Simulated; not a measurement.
# Os4Si4Ba2, PBE: a self-consistent calculation at fixed positions

Program: an electronic-structure code (development build), plane waves with its own PAW datasets. The cell is a known structure type with other elements put in, then strained and with its atoms displaced. It was generated, and needn't be a real material.

## Input

Lengths are in Å, energies in eV and positions fractional. Keys for the starting density, mixing and convergence are left out.

```yaml
crystal:
  lattice:
    - [3.310594, 2.741603, 0.001298]
    - [3.28612, -2.711867, 0.002812]
    - [-0.007164, 0.003208, -11.503323]
  atoms:
    - { symbol: Os, position: [0.247819, 0.186916, 0.011001] }
    - { symbol: Os, position: [0.775149, 0.83845, 0.527933] }
    - { symbol: Os, position: [0.805953, 0.826577, 0.991573] }
    - { symbol: Os, position: [0.23365, 0.168724, 0.497295] }
    - { symbol: Si, position: [0.261903, 0.719886, 0.432808] }
    - { symbol: Si, position: [0.702385, 0.27827, 0.92154] }
    - { symbol: Si, position: [0.653246, 0.30337, 0.561646] }
    - { symbol: Si, position: [0.313602, 0.695125, 0.083212] }
    - { symbol: Ba, position: [0.204641, 0.800611, 0.760046] }
    - { symbol: Ba, position: [0.7781, 0.17725, 0.255229] }
kpoints:
  mp_grid: { grid: [4, 4, 2], shift: [0.0, 0.5, 0.0] }
magnetization:
  spin_polarized: false
scf:
  occupations: { method: fermi_dirac }
  lower_state_search: "off"
hamiltonian:
  pseudopotentials: { kind: paw }
  xc: pbe
basis:
  ecutwfc: 420
```

## Result

- Free energy: -59977.3115 eV per cell, -5997.7312 eV per atom (its zero depends on the PAW datasets)
- Energy extrapolated to zero smearing: -59977.1982 eV per cell
- Valence electrons: 100
- k-points at the start of the run: 16
- Spin: not polarised

Electrons near each atom are the smooth valence density's integral over a sphere (radii in Å: Os 1.40, Si 1.40, Ba 1.40). The spheres may overlap, only waves up to 11 Å⁻¹ are summed, and the values aren't ionic charges.

| Atom | Electrons |
|---|---|
| Os 1 | 15.30 |
| Os 2 | 15.52 |
| Os 3 | 15.35 |
| Os 4 | 15.62 |
| Si 5 | 4.46 |
| Si 6 | 4.40 |
| Si 7 | 4.98 |
| Si 8 | 4.05 |
| Ba 9 | 7.44 |
| Ba 10 | 7.41 |

Long-wave Fourier components of the smooth valence density, as its integral over the cell times exp(-iG·r), in electrons:

| h k l | d, Å | Re | Im |
|---|---|---|---|
| 0 0 1 | 11.503 | 0.12 | 1.95 |
| 0 0 2 | 5.752 | 46.2 | -3.24 |
| 1 0 0 | 4.222 | 7.02 | -1.01 |
| 0 1 0 | 4.185 | 24.3 | -0.42 |
| 1 0 -1 | 3.964 | -2.02 | -1.32 |
| 1 0 1 | 3.963 | 4.46 | 0.29 |
| 0 1 -1 | 3.934 | 7.61 | -0.02 |
| 0 1 1 | 3.931 | -11.2 | 0.69 |
| 0 0 3 | 3.834 | -0.48 | 4.55 |
| 1 0 -2 | 3.404 | 1.82 | -2.09 |
| 1 0 2 | 3.403 | 4.33 | -0.70 |
| 0 1 -2 | 3.386 | 13.6 | -0.41 |
| 0 1 2 | 3.382 | 15.8 | -2.58 |
| 1 1 0 | 3.298 | -18.2 | 5.99 |

This state isn't known to be the ground state.
